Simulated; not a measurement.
# Sb2K6, PBE: a self-consistent calculation at fixed positions

Program: an electronic-structure code (development build), plane waves with its own PAW datasets. The cell is a known structure type with other elements put in, at an estimated volume. It was generated, and needn't be a real material.

## Input

Lengths are in Å, energies in eV and positions fractional. Keys for the starting density, mixing and convergence are left out.

```yaml
crystal:
  lattice:
    - [5.931225, 0.0, 0.0]
    - [-2.965613, 5.136596, 0.0]
    - [0.0, 0.0, 10.51587]
  atoms:
    - { symbol: Sb, position: [0.3333, 0.6667, 0.25] }
    - { symbol: Sb, position: [0.6666, 0.3333, 0.75] }
    - { symbol: K, position: [0.0, 0.0, 0.25] }
    - { symbol: K, position: [0.0, 0.0, 0.75] }
    - { symbol: K, position: [0.3333, 0.6667, 0.5833] }
    - { symbol: K, position: [0.6666, 0.3333, 0.0833] }
    - { symbol: K, position: [0.3333, 0.6667, 0.9167] }
    - { symbol: K, position: [0.6667, 0.3334, 0.4167] }
kpoints:
  mp_grid: { grid: [4, 4, 2], shift: [0.0, 0.0, 0.0] }
magnetization:
  spin_polarized: false
scf:
  occupations: { method: fermi_dirac }
  lower_state_search: "off"
hamiltonian:
  pseudopotentials: { kind: paw }
  xc: pbe
basis:
  ecutwfc: 420
```

## Result

- Free energy: -22198.9018 eV per cell, -2774.8627 eV per atom (its zero depends on the PAW datasets)
- Energy extrapolated to zero smearing: -22198.8926 eV per cell
- Valence electrons: 84
- k-points at the start of the run: 20
- Spin: not polarised

Electrons near each atom are the smooth valence density's integral over a sphere (radii in Å: Sb 1.40, K 1.40). The spheres may overlap, only waves up to 11 Å⁻¹ are summed, and the values aren't ionic charges.

| Atom | Electrons |
|---|---|
| Sb 1 | 13.11 |
| Sb 2 | 13.11 |
| K 3 | 7.86 |
| K 4 | 7.86 |
| K 5 | 7.84 |
| K 6 | 7.84 |
| K 7 | 7.84 |
| K 8 | 7.84 |

Long-wave Fourier components of the smooth valence density, as its integral over the cell times exp(-iG·r), in electrons:

| h k l | d, Å | Re | Im |
|---|---|---|---|
| 0 0 2 | 5.258 | -25.5 | 0.00 |
| 0 1 0 | 5.137 | -12.6 | 0.00 |
| 1 -1 0 | 5.137 | -12.6 | -0.01 |
| 1 0 0 | 5.137 | -12.6 | -0.01 |
| 0 1 1 | 4.615 | 9.11 | 0.00 |
| 0 1 -1 | 4.615 | -9.10 | 0.00 |
| 1 -1 1 | 4.615 | 9.10 | 0.00 |
| 1 -1 -1 | 4.615 | -9.10 | 0.00 |
| 1 0 1 | 4.615 | -9.10 | -0.01 |
| 1 0 -1 | 4.615 | 9.10 | 0.00 |
| 0 1 2 | 3.674 | -7.41 | 0.00 |
| 0 1 -2 | 3.674 | -7.41 | 0.00 |
| 1 -1 2 | 3.674 | -7.40 | 0.00 |
| 1 -1 -2 | 3.674 | -7.40 | 0.00 |

This state isn't known to be the ground state.
